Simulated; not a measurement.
# K3Bi3Na3, r2SCAN: a self-consistent calculation at fixed positions

Program: an electronic-structure code (development build), plane waves with its own PAW datasets. The cell is a known structure type with other elements put in, then strained and with its atoms displaced. It was generated, and needn't be a real material.

## Input

Lengths are in Å, energies in eV and positions fractional. Keys for the starting density, mixing and convergence are left out.

```yaml
crystal:
  lattice:
    - [4.293394, 7.448404, -0.037098]
    - [-4.344744, 7.478051, 0.077532]
    - [-0.067929, 0.013834, 4.984167]
  atoms:
    - { symbol: K, position: [0.407683, 0.612275, 0.999528] }
    - { symbol: K, position: [0.569089, 0.006657, 0.992927] }
    - { symbol: K, position: [0.982671, 0.42289, 0.981131] }
    - { symbol: Bi, position: [0.984151, 0.002528, 0.002992] }
    - { symbol: Na, position: [0.246652, 0.012691, 0.512586] }
    - { symbol: Na, position: [0.99592, 0.768249, 0.485651] }
    - { symbol: Na, position: [0.739219, 0.280547, 0.483543] }
    - { symbol: Bi, position: [0.663725, 0.660722, 0.533725] }
    - { symbol: Bi, position: [0.340141, 0.324158, 0.527751] }
kpoints:
  mp_grid: { grid: [3, 3, 4], shift: [0.0, 0.0, 0.0] }
magnetization:
  spin_polarized: false
scf:
  occupations: { method: gaussian, width: 0.0877 }
  lower_state_search: "off"
hamiltonian:
  pseudopotentials: { kind: paw }
  xc: r2scan
basis:
  ecutwfc: 500
```

## Result

- Free energy: -46329.3394 eV per cell, -5147.7044 eV per atom (its zero depends on the PAW datasets)
- Energy extrapolated to zero smearing: -46329.3203 eV per cell
- Valence electrons: 99
- k-points at the start of the run: 19
- Spin: not polarised

Electrons near each atom are the smooth valence density's integral over a sphere (radii in Å: K 1.40, Bi 1.40, Na 1.40). The spheres may overlap, only waves up to 11 Å⁻¹ are summed, and the values aren't ionic charges.

| Atom | Electrons |
|---|---|
| K 1 | 7.85 |
| K 2 | 7.85 |
| K 3 | 7.85 |
| Bi 4 | 12.90 |
| Na 5 | 8.24 |
| Na 6 | 8.24 |
| Na 7 | 8.26 |
| Bi 8 | 12.90 |
| Bi 9 | 12.86 |

Long-wave Fourier components of the smooth valence density, as its integral over the cell times exp(-iG·r), in electrons:

| h k l | d, Å | Re | Im |
|---|---|---|---|
| 0 1 0 | 7.497 | 2.82 | -0.30 |
| 1 1 0 | 7.463 | 3.24 | -2.17 |
| 1 0 0 | 7.453 | 1.25 | 1.57 |
| 0 0 1 | 4.983 | -13.7 | 4.55 |
| 1 2 0 | 4.324 | 14.8 | 3.23 |
| 1 -1 0 | 4.318 | 16.7 | -5.74 |
| 2 1 0 | 4.298 | 18.8 | 5.54 |
| 0 1 1 | 4.200 | 10.1 | -0.18 |
| 1 0 -1 | 4.182 | 8.88 | 3.14 |
| 1 1 1 | 4.154 | 10.3 | -3.11 |
| 1 1 -1 | 4.134 | 6.52 | 4.57 |
| 1 0 1 | 4.104 | 10.3 | -1.77 |
| 0 1 -1 | 4.101 | 9.68 | 3.69 |
| 0 2 0 | 3.748 | 3.44 | 0.45 |

This state isn't known to be the ground state.
